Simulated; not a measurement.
# Ce8O15C, r2SCAN: a self-consistent calculation at fixed positions

Program: an electronic-structure code (development build), plane waves with its own PAW datasets. The cell is a crystal's, with a point defect. It was generated, and needn't be a real material.

## Input

Lengths are in Å, energies in eV and positions fractional. Keys for the starting density, mixing and convergence are left out.

```yaml
crystal:
  lattice:
    - [0.0, 5.48056158, 5.48056158]
    - [5.48056158, 0.0, 5.48056158]
    - [5.48056158, 5.48056158, 0.0]
  atoms:
    - { symbol: Ce, position: [0.0, 0.0, 0.0] }
    - { symbol: Ce, position: [0.0, 0.0, 0.5] }
    - { symbol: Ce, position: [0.0, 0.5, 0.0] }
    - { symbol: Ce, position: [0.0, 0.5, 0.5] }
    - { symbol: Ce, position: [0.5, 0.0, 0.0] }
    - { symbol: Ce, position: [0.5, 0.0, 0.5] }
    - { symbol: Ce, position: [0.5, 0.5, 0.0] }
    - { symbol: Ce, position: [0.5, 0.5, 0.5] }
    - { symbol: O, position: [0.125, 0.125, 0.125] }
    - { symbol: O, position: [0.125, 0.125, 0.625] }
    - { symbol: O, position: [0.125, 0.625, 0.125] }
    - { symbol: O, position: [0.125, 0.625, 0.625] }
    - { symbol: O, position: [0.625, 0.125, 0.125] }
    - { symbol: O, position: [0.625, 0.125, 0.625] }
    - { symbol: O, position: [0.625, 0.625, 0.125] }
    - { symbol: O, position: [0.625, 0.625, 0.625] }
    - { symbol: O, position: [0.375, 0.375, 0.375] }
    - { symbol: O, position: [0.375, 0.375, 0.875] }
    - { symbol: O, position: [0.375, 0.875, 0.375] }
    - { symbol: O, position: [0.375, 0.875, 0.875] }
    - { symbol: O, position: [0.875, 0.375, 0.375] }
    - { symbol: O, position: [0.875, 0.375, 0.875] }
    - { symbol: O, position: [0.875, 0.875, 0.375] }
    - { symbol: C, position: [0.875, 0.875, 0.875], spin: 2.0 }
kpoints:
  mp_grid: { grid: [3, 3, 3], shift: [0.0, 0.0, 0.0] }
magnetization:
  spin_polarized: true
scf:
  occupations: { method: fermi_dirac }
hamiltonian:
  pseudopotentials: { kind: paw }
  xc: r2scan
basis:
  ecutwfc: 500
```

## Result

- Free energy: -61539.2420 eV per cell, -2564.1351 eV per atom (its zero depends on the PAW datasets)
- Energy extrapolated to zero smearing: -61539.1972 eV per cell
- Valence electrons: 190
- k-points at the start of the run: 14 (the crystal's symmetry wasn't imposed)
- Spin: collinear
- Total spin moment of the cell: about 2.0 μB

Electrons near each atom are the smooth valence density's integral over a sphere (radii in Å: Ce 1.40, O 0.95, C 1.06). The spheres may overlap, only waves up to 11 Å⁻¹ are summed, and the values aren't ionic charges. The spin moments are the program's own, from other spheres that don't overlap.

| Atom | Electrons | Spin moment, μB |
|---|---|---|
| Ce 1 | 9.38 | 0.05 |
| Ce 2 | 9.38 | 0.05 |
| Ce 3 | 9.38 | 0.05 |
| Ce 4 | 9.32 | 0.00 |
| Ce 5 | 9.38 | 0.05 |
| Ce 6 | 9.32 | 0.00 |
| Ce 7 | 9.32 | 0.00 |
| Ce 8 | 9.32 | 0.00 |
| O 9 | 5.70 | 0.03 |
| O 10 | 5.70 | 0.04 |
| O 11 | 5.70 | 0.04 |
| O 12 | 5.70 | 0.03 |
| O 13 | 5.70 | 0.03 |
| O 14 | 5.70 | 0.04 |
| O 15 | 5.70 | 0.04 |
| O 16 | 5.70 | 0.01 |
| O 17 | 5.71 | 0.01 |
| O 18 | 5.71 | 0.01 |
| O 19 | 5.71 | 0.01 |
| O 20 | 5.71 | 0.01 |
| O 21 | 5.71 | 0.01 |
| O 22 | 5.71 | 0.01 |
| O 23 | 5.71 | 0.01 |
| C 24 | 3.62 | 1.11 |

Long-wave Fourier components of the smooth valence density, as its integral over the cell times exp(-iG·r), in electrons:

| h k l | d, Å | Re | Im |
|---|---|---|---|
| 0 0 1 | 6.328 | -1.48 | -1.49 |
| 0 1 0 | 6.328 | -1.48 | -1.48 |
| 1 0 0 | 6.328 | -1.48 | -1.49 |
| 1 1 1 | 6.328 | 1.48 | -1.48 |
| 0 1 1 | 5.481 | 0.00 | -2.18 |
| 1 0 1 | 5.481 | 0.00 | -2.14 |
| 1 1 0 | 5.481 | 0.00 | -2.14 |
| 0 1 -1 | 3.875 | -2.14 | 0.00 |
| 1 0 -1 | 3.875 | -2.21 | 0.00 |
| 1 1 2 | 3.875 | 2.21 | 0.00 |
| 1 2 1 | 3.875 | 2.21 | 0.00 |
| 1 -1 0 | 3.875 | -2.21 | 0.00 |
| 2 1 1 | 3.875 | 2.14 | 0.00 |
| 0 1 2 | 3.305 | 1.61 | -1.58 |

This state isn't known to be the ground state. An open f shell has many self-consistent states, and a run often ends in a higher one.
